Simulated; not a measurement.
# PuO2, PBE +U with spin-orbit coupling: a self-consistent calculation at fixed positions

Program: an electronic-structure code (development build), plane waves with its own PAW datasets. The cell is a known structure type with other elements put in, at an estimated volume, with no exact symmetry. It was generated, and needn't be a real material.

## Input

Lengths are in Å, energies in eV and positions fractional. Keys for the starting density, mixing and convergence are left out.

```yaml
crystal:
  lattice:
    - [0.0, 2.70183891, 2.70183891]
    - [2.70183891, 0.0, 2.70183891]
    - [2.70183891, 2.70183891, 0.0]
  atoms:
    - { symbol: Pu, position: [0.99561782, 0.012987509, 0.005007636] }
    - { symbol: O, position: [0.235491584, 0.260916998, 0.251367122] }
    - { symbol: O, position: [0.765089735, 0.755504305, 0.72906073] }
kpoints:
  mp_grid: { grid: [6, 6, 6], shift: [0.0, 0.0, 0.0] }
magnetization:
  noncollinear: true
  spin_orbit: true
scf:
  occupations: { method: fermi_dirac, width: 0.0945 }
hamiltonian:
  pseudopotentials: { kind: paw_fr }
  xc: pbe
  hubbard:
    projectors: all-electron-ortho-atomic
    sites: [{ species: Pu, l: f, u_eff: 4.07 }]
    double_counting: amf
basis:
  ecutwfc: 420
```

## Result

- Free energy: -16312.6995 eV per cell, -5437.5665 eV per atom (its zero depends on the PAW datasets)
- Energy extrapolated to zero smearing: -16312.6995 eV per cell
- Valence electrons: 28
- k-points at the start of the run: 112
- Spin: spinor wavefunctions, with every site's spin moment under 0.01 μB

Electrons near each atom are the smooth valence density's integral over a sphere (radii in Å: Pu 1.40, O 0.95). The spheres may overlap, only waves up to 11 Å⁻¹ are summed, and the values aren't ionic charges.

| Atom | Electrons |
|---|---|
| Pu 1 | 13.20 |
| O 2 | 5.74 |
| O 3 | 5.74 |

Eigenvalues of the Hubbard occupation matrices (spin and orbital together):

- Pu 1 5f: 0.04 0.04 0.05 0.05 0.05 0.05 0.05 0.05 0.18 0.18 0.99 0.99 1.00 1.00

Long-wave Fourier components of the smooth valence density, as the integral over the cell of the density times exp(-iG·r), in electrons:

| h k l | d, Å | Re | Im |
|---|---|---|---|
| 0 0 1 | 3.120 | 7.09 | -0.28 |
| 0 1 0 | 3.120 | 7.56 | -0.62 |
| 1 0 0 | 3.120 | 8.60 | 0.21 |
| 1 1 1 | 3.120 | 7.66 | -0.66 |
| 0 1 1 | 2.702 | -2.12 | -0.81 |
| 1 0 1 | 2.702 | -2.09 | -0.53 |
| 1 1 0 | 2.702 | -2.08 | 0.11 |
| 0 1 -1 | 1.911 | 8.67 | -0.80 |
| 1 0 -1 | 1.911 | 8.62 | -0.18 |
| 1 1 2 | 1.911 | 8.67 | 0.05 |
| 1 2 1 | 1.911 | 8.67 | -0.75 |
| 1 -1 0 | 1.911 | 8.64 | 0.61 |
| 2 1 1 | 1.911 | 8.67 | -0.14 |
| 0 1 2 | 1.629 | 2.36 | -0.19 |

A later search on this cell and these settings reached a lower state, so the state above isn't the ground state. An open f shell has many self-consistent states, and a run often ends in a higher one.
